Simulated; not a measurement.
# Li2OsAu, r2SCAN: a self-consistent calculation at fixed positions

Program: an electronic-structure code (development build), plane waves with its own PAW datasets. The cell is a known structure type with other elements put in, then strained and with its atoms displaced. It was generated, and needn't be a real material.

## Input

Lengths are in Å, energies in eV and positions fractional. Keys for the starting density, mixing and convergence are left out.

```yaml
crystal:
  lattice:
    - [0.052669, 2.928589, 2.827657]
    - [2.94161, -0.016265, 2.896592]
    - [2.973267, 3.029179, -0.047922]
  atoms:
    - { symbol: Li, position: [0.238899, 0.161144, 0.368389] }
    - { symbol: Li, position: [0.546629, 0.49529, 0.448158] }
    - { symbol: Os, position: [0.995801, 0.954388, 0.075631] }
    - { symbol: Au, position: [0.779994, 0.721085, 0.734205] }
kpoints:
  mp_grid: { grid: [5, 5, 5], shift: [0.0, 0.0, 0.0] }
magnetization:
  spin_polarized: false
scf:
  occupations: { method: gaussian, width: 0.0778 }
  lower_state_search: "off"
hamiltonian:
  pseudopotentials: { kind: paw }
  xc: r2scan
basis:
  ecutwfc: 500
```

## Result

- Free energy: -24968.6358 eV per cell, -6242.1589 eV per atom (its zero depends on the PAW datasets)
- Energy extrapolated to zero smearing: -24968.6299 eV per cell
- Valence electrons: 41
- k-points at the start of the run: 63
- Spin: not polarised

Electrons near each atom are the smooth valence density's integral over a sphere (radii in Å: Li 1.40, Os 1.40, Au 1.40). The spheres may overlap, only waves up to 11 Å⁻¹ are summed, and the values aren't ionic charges.

| Atom | Electrons |
|---|---|
| Li 1 | 3.47 |
| Li 2 | 3.45 |
| Os 3 | 15.15 |
| Au 4 | 18.40 |

Long-wave Fourier components of the smooth valence density, as its integral over the cell times exp(-iG·r), in electrons:

| h k l | d, Å | Re | Im |
|---|---|---|---|
| 0 0 1 | 3.455 | 4.62 | 6.00 |
| 0 1 0 | 3.408 | 6.54 | 13.8 |
| 1 1 1 | 3.382 | 9.42 | -12.6 |
| 1 0 0 | 3.303 | 10.6 | 11.3 |
| 1 0 1 | 2.984 | -2.96 | -1.69 |
| 0 1 1 | 2.930 | -2.29 | -3.89 |
| 1 1 0 | 2.884 | -2.63 | 1.23 |
| 1 1 2 | 2.122 | 14.5 | -2.48 |
| 0 1 -1 | 2.117 | 13.6 | 5.58 |
| 1 2 1 | 2.064 | 15.3 | 3.44 |
| 1 -1 0 | 2.061 | 14.8 | -5.23 |
| 1 0 -1 | 2.047 | 13.9 | 0.71 |
| 2 1 1 | 2.034 | 15.2 | -1.81 |
| 1 0 2 | 1.825 | 2.77 | -9.68 |

This state isn't known to be the ground state.
